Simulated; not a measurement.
# ZrInAu2, PBE: a self-consistent calculation at fixed positions

Program: an electronic-structure code (development build), plane waves with its own PAW datasets. The cell is strained, with displaced atoms. It was generated, and needn't be a real material.

## Input

Lengths are in Å, energies in eV and positions fractional. Keys for the starting density, mixing and convergence are left out.

```yaml
crystal:
  lattice:
    - [0.049048, 3.327989, 3.367208]
    - [3.349415, 0.074391, 3.341866]
    - [3.372876, 3.326107, 0.05093]
  atoms:
    - { symbol: Zr, position: [0.499152, 0.503987, 0.487786] }
    - { symbol: In, position: [0.99914, 0.006387, 0.001995] }
    - { symbol: Au, position: [0.249485, 0.252489, 0.256431] }
    - { symbol: Au, position: [0.75347, 0.743301, 0.74404] }
kpoints:
  mp_grid: { grid: [5, 5, 5], shift: [0.0, 0.5, 0.5] }
magnetization:
  spin_polarized: false
scf:
  occupations: { method: fermi_dirac }
  lower_state_search: "off"
hamiltonian:
  pseudopotentials: { kind: paw }
  xc: pbe
basis:
  ecutwfc: 420
```

## Result

- Free energy: -36081.9740 eV per cell, -9020.4935 eV per atom (its zero depends on the PAW datasets)
- Energy extrapolated to zero smearing: -36081.9511 eV per cell
- Valence electrons: 63
- k-points at the start of the run: 63
- Spin: not polarised

Electrons near each atom are the smooth valence density's integral over a sphere (radii in Å: Zr 1.40, In 1.40, Au 1.40). The spheres may overlap, only waves up to 11 Å⁻¹ are summed, and the values aren't ionic charges.

| Atom | Electrons |
|---|---|
| Zr 1 | 10.05 |
| In 2 | 11.63 |
| Au 3 | 18.04 |
| Au 4 | 18.05 |

Long-wave Fourier components of the smooth valence density, as its integral over the cell times exp(-iG·r), in electrons:

| h k l | d, Å | Re | Im |
|---|---|---|---|
| 1 1 1 | 3.899 | 3.11 | -0.87 |
| 1 0 0 | 3.823 | 1.92 | 0.00 |
| 0 0 1 | 3.820 | 0.51 | -0.69 |
| 0 1 0 | 3.784 | 0.78 | -0.18 |
| 0 1 1 | 3.336 | -10.7 | -0.39 |
| 1 1 0 | 3.328 | -10.7 | -0.52 |
| 1 0 1 | 3.289 | -10.6 | 0.76 |
| 1 1 2 | 2.368 | 28.1 | 0.23 |
| 2 1 1 | 2.367 | 28.2 | -0.11 |
| 1 2 1 | 2.365 | 28.1 | -0.10 |
| 1 0 -1 | 2.348 | 27.9 | -0.33 |
| 1 -1 0 | 2.317 | 27.4 | -0.01 |
| 0 1 -1 | 2.313 | 27.3 | -0.31 |
| 1 2 2 | 2.029 | -0.18 | -0.86 |

This state isn't known to be the ground state.
